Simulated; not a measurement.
# Ni2O6La2, PBE: a self-consistent calculation at fixed positions

Program: an electronic-structure code (development build), plane waves with its own PAW datasets. The cell is a known structure type with other elements put in, at an estimated volume. It was generated, and needn't be a real material.

## Input

Lengths are in Å, energies in eV and positions fractional. Keys for the starting density, mixing and convergence are left out.

```yaml
crystal:
  lattice:
    - [0.0, 3.92801039, 3.92801039]
    - [3.92801039, 0.0, 3.92801039]
    - [3.92801039, 3.92801039, 0.0]
  atoms:
    - { symbol: Ni, position: [0.0, 0.0, 0.0], spin: 3.0 }
    - { symbol: Ni, position: [0.5, 0.5, 0.5], spin: -3.0 }
    - { symbol: O, position: [0.75, 0.25, 0.25] }
    - { symbol: O, position: [0.25, 0.75, 0.75] }
    - { symbol: O, position: [0.25, 0.75, 0.25] }
    - { symbol: O, position: [0.75, 0.25, 0.75] }
    - { symbol: O, position: [0.25, 0.25, 0.75] }
    - { symbol: O, position: [0.75, 0.75, 0.25] }
    - { symbol: La, position: [0.25, 0.25, 0.25] }
    - { symbol: La, position: [0.75, 0.75, 0.75] }
kpoints:
  mp_grid: { grid: [4, 4, 4], shift: [0.0, 0.0, 0.0] }
magnetization:
  spin_polarized: true
scf:
  occupations: { method: fermi_dirac }
hamiltonian:
  pseudopotentials: { kind: paw }
  xc: pbe
basis:
  ecutwfc: 420
```

## Result

- Free energy: -27590.3529 eV per cell, -2759.0353 eV per atom (its zero depends on the PAW datasets)
- Energy extrapolated to zero smearing: -27590.2783 eV per cell
- Valence electrons: 94
- k-points at the start of the run: 8
- Spin: collinear, with every site's spin moment under 0.01 μB

Electrons near each atom are the smooth valence density's integral over a sphere (radii in Å: Ni 1.38, O 0.95, La 1.40). The spheres may overlap, only waves up to 11 Å⁻¹ are summed, and the values aren't ionic charges.

| Atom | Electrons |
|---|---|
| Ni 1 | 18.31 |
| Ni 2 | 18.31 |
| O 3 | 5.63 |
| O 4 | 5.63 |
| O 5 | 5.63 |
| O 6 | 5.63 |
| O 7 | 5.63 |
| O 8 | 5.63 |
| La 9 | 8.05 |
| La 10 | 8.05 |

Long-wave Fourier components of the smooth valence density, as its integral over the cell times exp(-iG·r), in electrons:

| h k l | d, Å | Re | Im |
|---|---|---|---|
| 1 1 0 | 3.928 | 28.5 | 0.00 |
| 0 1 1 | 3.928 | 28.5 | 0.00 |
| 1 0 1 | 3.928 | 28.5 | 0.00 |
| 1 -1 0 | 2.777 | 24.3 | 0.00 |
| 0 1 -1 | 2.777 | 24.3 | 0.00 |
| 1 0 -1 | 2.777 | 24.3 | 0.00 |
| 1 2 1 | 2.777 | 24.3 | 0.00 |
| 2 1 1 | 2.777 | 24.3 | 0.00 |
| 1 1 2 | 2.777 | 24.3 | 0.00 |
| 0 2 0 | 2.268 | -2.52 | 0.00 |
| 2 0 0 | 2.268 | -2.52 | 0.00 |
| 0 0 2 | 2.268 | -2.52 | 0.00 |
| 2 2 2 | 2.268 | -2.52 | 0.00 |
| 2 2 0 | 1.964 | 40.6 | 0.00 |

This state isn't known to be the ground state.
